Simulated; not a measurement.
# SnErAu, BLYP: a self-consistent calculation at fixed positions

Program: an electronic-structure code (development build), plane waves with its own PAW datasets. The cell is a known structure type with other elements put in, at an estimated volume. It was generated, and needn't be a real material.

## Input

Lengths are in Å, energies in eV and positions fractional. Keys for the starting density, mixing and convergence are left out.

```yaml
crystal:
  lattice:
    - [0.0, 3.345652, 3.345652]
    - [3.345652, 0.0, 3.345652]
    - [3.345652, 3.345652, 0.0]
  atoms:
    - { symbol: Sn, position: [0.0, 0.0, 0.0] }
    - { symbol: Er, position: [0.5, 0.5, 0.5] }
    - { symbol: Au, position: [0.25, 0.25, 0.25] }
kpoints:
  mp_grid: { grid: [5, 5, 5], shift: [0.0, 0.0, 0.0] }
magnetization:
  spin_polarized: false
scf:
  occupations: { method: fermi_dirac, width: 0.0187 }
  lower_state_search: "off"
hamiltonian:
  pseudopotentials: { kind: paw }
  xc: blyp
basis:
  ecutwfc: 420
```

## Result

- Free energy: -31327.1563 eV per cell, -10442.3854 eV per atom (its zero depends on the PAW datasets)
- Energy extrapolated to zero smearing: -31327.1311 eV per cell
- Valence electrons: 55
- k-points at the start of the run: 10
- Spin: not polarised

Electrons near each atom are the smooth valence density's integral over a sphere (radii in Å: Sn 1.40, Er 1.40, Au 1.40). The spheres may overlap, only waves up to 11 Å⁻¹ are summed, and the values aren't ionic charges.

| Atom | Electrons |
|---|---|
| Sn 1 | 12.34 |
| Er 2 | 20.07 |
| Au 3 | 18.04 |

Long-wave Fourier components of the smooth valence density, as its integral over the cell times exp(-iG·r), in electrons:

| h k l | d, Å | Re | Im |
|---|---|---|---|
| 0 0 1 | 3.863 | -6.85 | -14.1 |
| 0 1 0 | 3.863 | -6.85 | -14.1 |
| 1 0 0 | 3.863 | -6.85 | -14.1 |
| 1 1 1 | 3.863 | -6.85 | 14.1 |
| 0 1 1 | 3.346 | 11.7 | 0.00 |
| 1 0 1 | 3.346 | 11.7 | 0.00 |
| 1 1 0 | 3.346 | 11.7 | 0.00 |
| 0 1 -1 | 2.366 | 27.6 | 0.00 |
| 1 0 -1 | 2.366 | 27.6 | 0.00 |
| 1 1 2 | 2.366 | 27.6 | 0.00 |
| 1 2 1 | 2.366 | 27.6 | 0.00 |
| 1 -1 0 | 2.366 | 27.6 | 0.00 |
| 2 1 1 | 2.366 | 27.6 | 0.00 |
| 2 2 1 | 2.018 | -5.14 | -7.03 |

This state isn't known to be the ground state.
